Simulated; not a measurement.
# Mn6Hg6, PBE: a self-consistent calculation at fixed positions

Program: an electronic-structure code (development build), plane waves with its own PAW datasets. The cell is a slab in vacuum. It was generated, and needn't be a real material.

## Input

Lengths are in Å, energies in eV and positions fractional. Keys for the starting density, mixing and convergence are left out.

```yaml
crystal:
  lattice:
    - [3.592691, 0.0, 0.0]
    - [-0.01056, 3.470185, 0.0]
    - [0.0, 0.0, 32.025786]
  atoms:
    - { symbol: Mn, position: [0.545316, 0.537214, 0.035332] }
    - { symbol: Mn, position: [0.561352, 0.494182, 0.137813] }
    - { symbol: Mn, position: [0.485181, 0.491381, 0.255129] }
    - { symbol: Mn, position: [0.583563, 0.527086, 0.352129] }
    - { symbol: Mn, position: [0.61401, 0.494573, 0.462586] }
    - { symbol: Mn, position: [0.633274, 0.44666, 0.577304] }
    - { symbol: Hg, position: [0.942665, 0.998964, 0.087292] }
    - { symbol: Hg, position: [0.134669, 0.867185, 0.192832] }
    - { symbol: Hg, position: [0.083155, 0.920995, 0.301893] }
    - { symbol: Hg, position: [0.142956, 0.980323, 0.415681] }
    - { symbol: Hg, position: [0.141211, 0.976879, 0.520205] }
    - { symbol: Hg, position: [0.132468, 0.908477, 0.63179] }
kpoints:
  mp_grid: { grid: [5, 5, 1], shift: [0.0, 0.5, 0.0] }
magnetization:
  spin_polarized: false
scf:
  occupations: { method: cold, width: 0.1181 }
  lower_state_search: "off"
hamiltonian:
  pseudopotentials: { kind: paw }
  xc: pbe
basis:
  ecutwfc: 420
```

## Result

- Free energy: -106253.4181 eV per cell, -8854.4515 eV per atom (its zero depends on the PAW datasets)
- Energy extrapolated to zero smearing: -106253.4089 eV per cell
- Valence electrons: 210
- k-points at the start of the run: 13
- Spin: not polarised

Electrons near each atom are the smooth valence density's integral over a sphere (radii in Å: Mn 1.40, Hg 1.40). The spheres may overlap, only waves up to 11 Å⁻¹ are summed, and the values aren't ionic charges.

| Atom | Electrons |
|---|---|
| Mn 1 | 13.83 |
| Mn 2 | 13.99 |
| Mn 3 | 14.02 |
| Mn 4 | 13.90 |
| Mn 5 | 13.91 |
| Mn 6 | 13.84 |
| Hg 7 | 18.59 |
| Hg 8 | 18.55 |
| Hg 9 | 18.63 |
| Hg 10 | 18.52 |
| Hg 11 | 18.48 |
| Hg 12 | 18.45 |

Long-wave Fourier components of the smooth valence density, as its integral over the cell times exp(-iG·r), in electrons:

| h k l | d, Å | Re | Im |
|---|---|---|---|
| 0 0 1 | 32.026 | -45.7 | -78.9 |
| 0 0 2 | 16.013 | 19.0 | -37.2 |
| 0 0 3 | 10.675 | -3.40 | -1.73 |
| 0 0 4 | 8.006 | -14.4 | -22.4 |
| 0 0 5 | 6.405 | -1.15 | -17.9 |
| 0 0 6 | 5.338 | -5.92 | 11.0 |
| 0 0 7 | 4.575 | -4.35 | -15.7 |
| 0 0 8 | 4.003 | -6.08 | -12.3 |
| 1 0 0 | 3.593 | 3.52 | -17.3 |
| 1 0 1 | 3.570 | -13.6 | 22.6 |
| 1 0 -1 | 3.570 | -3.00 | 13.7 |
| 0 0 9 | 3.558 | -5.43 | 18.9 |
| 1 0 2 | 3.506 | -2.42 | 6.57 |
| 1 0 -2 | 3.506 | -6.52 | 20.8 |

This state isn't known to be the ground state.
